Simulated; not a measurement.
# Pb2Bi2Cl2O4, a composed functional: a self-consistent calculation at fixed positions

Program: an electronic-structure code (development build), plane waves with its own PAW datasets. The cell is strained, with displaced atoms. It was generated, and needn't be a real material.

## Input

Lengths are in Å, energies in eV and positions fractional. Keys for the starting density, mixing and convergence are left out.

```yaml
crystal:
  lattice:
    - [-5.712104, 0.081049, 0.108769]
    - [0.0803, -5.55843, -0.081605]
    - [2.735965, 0.050412, 6.307163]
  atoms:
    - { symbol: Pb, position: [0.386124, 0.726681, 0.770589] }
    - { symbol: Pb, position: [0.621981, 0.248592, 0.237835] }
    - { symbol: Bi, position: [0.092862, 0.754441, 0.198762] }
    - { symbol: Bi, position: [0.910067, 0.258188, 0.81235] }
    - { symbol: Cl, position: [0.740313, 0.74639, 0.487697] }
    - { symbol: Cl, position: [0.247883, 0.249686, 0.503643] }
    - { symbol: O, position: [0.768564, 0.997626, 0.004393] }
    - { symbol: O, position: [0.251645, 0.494088, 0.991345] }
    - { symbol: O, position: [0.239536, 0.007755, 0.986152] }
    - { symbol: O, position: [0.743539, 0.501494, 0.989489] }
kpoints:
  mp_grid: { grid: [4, 3, 3], shift: [0.5, 0.0, 0.0] }
magnetization:
  spin_polarized: false
scf:
  occupations: { method: gaussian, width: 0.0527 }
  lower_state_search: "off"
hamiltonian:
  pseudopotentials: { kind: paw }
  xc:
    exchange: { pbe: { weight: 1.0, kappa: 0.745, mu: 0.2193 } }
    correlation: { pbe: { weight: 1.0, beta: 0.0362 } }
basis:
  ecutwfc: 420
```

## Result

- Free energy: -53146.7818 eV per cell, -5314.6782 eV per atom (its zero depends on the PAW datasets)
- Energy extrapolated to zero smearing: -53146.7818 eV per cell
- Valence electrons: 96
- k-points at the start of the run: 18
- Spin: not polarised

Electrons near each atom are the smooth valence density's integral over a sphere (radii in Å: Pb 1.40, Bi 1.40, Cl 1.28, O 0.95). The spheres may overlap, only waves up to 11 Å⁻¹ are summed, and the values aren't ionic charges.

| Atom | Electrons |
|---|---|
| Pb 1 | 11.85 |
| Pb 2 | 11.80 |
| Bi 3 | 12.55 |
| Bi 4 | 12.67 |
| Cl 5 | 6.18 |
| Cl 6 | 6.19 |
| O 7 | 5.58 |
| O 8 | 5.60 |
| O 9 | 5.56 |
| O 10 | 5.60 |

Long-wave Fourier components of the smooth valence density, as its integral over the cell times exp(-iG·r), in electrons:

| h k l | d, Å | Re | Im |
|---|---|---|---|
| 0 0 1 | 6.356 | 21.8 | 0.38 |
| 0 1 0 | 5.555 | -1.89 | -0.46 |
| 1 0 0 | 5.281 | 3.79 | 0.18 |
| 1 0 -1 | 5.136 | 2.09 | 0.42 |
| 0 1 -1 | 4.242 | -0.65 | 2.07 |
| 0 1 1 | 4.126 | 0.34 | -2.99 |
| 1 -1 0 | 3.901 | -11.2 | 1.09 |
| 1 -1 -1 | 3.797 | 16.2 | -0.28 |
| 1 1 0 | 3.758 | 14.8 | -0.31 |
| 1 1 -1 | 3.746 | -13.5 | -0.50 |
| 1 0 1 | 3.465 | 8.02 | -0.33 |
| 1 0 -2 | 3.343 | 5.07 | -0.03 |
| 0 0 2 | 3.178 | -1.76 | 3.76 |
| 1 -1 1 | 2.994 | -32.4 | 1.31 |

This state isn't known to be the ground state.
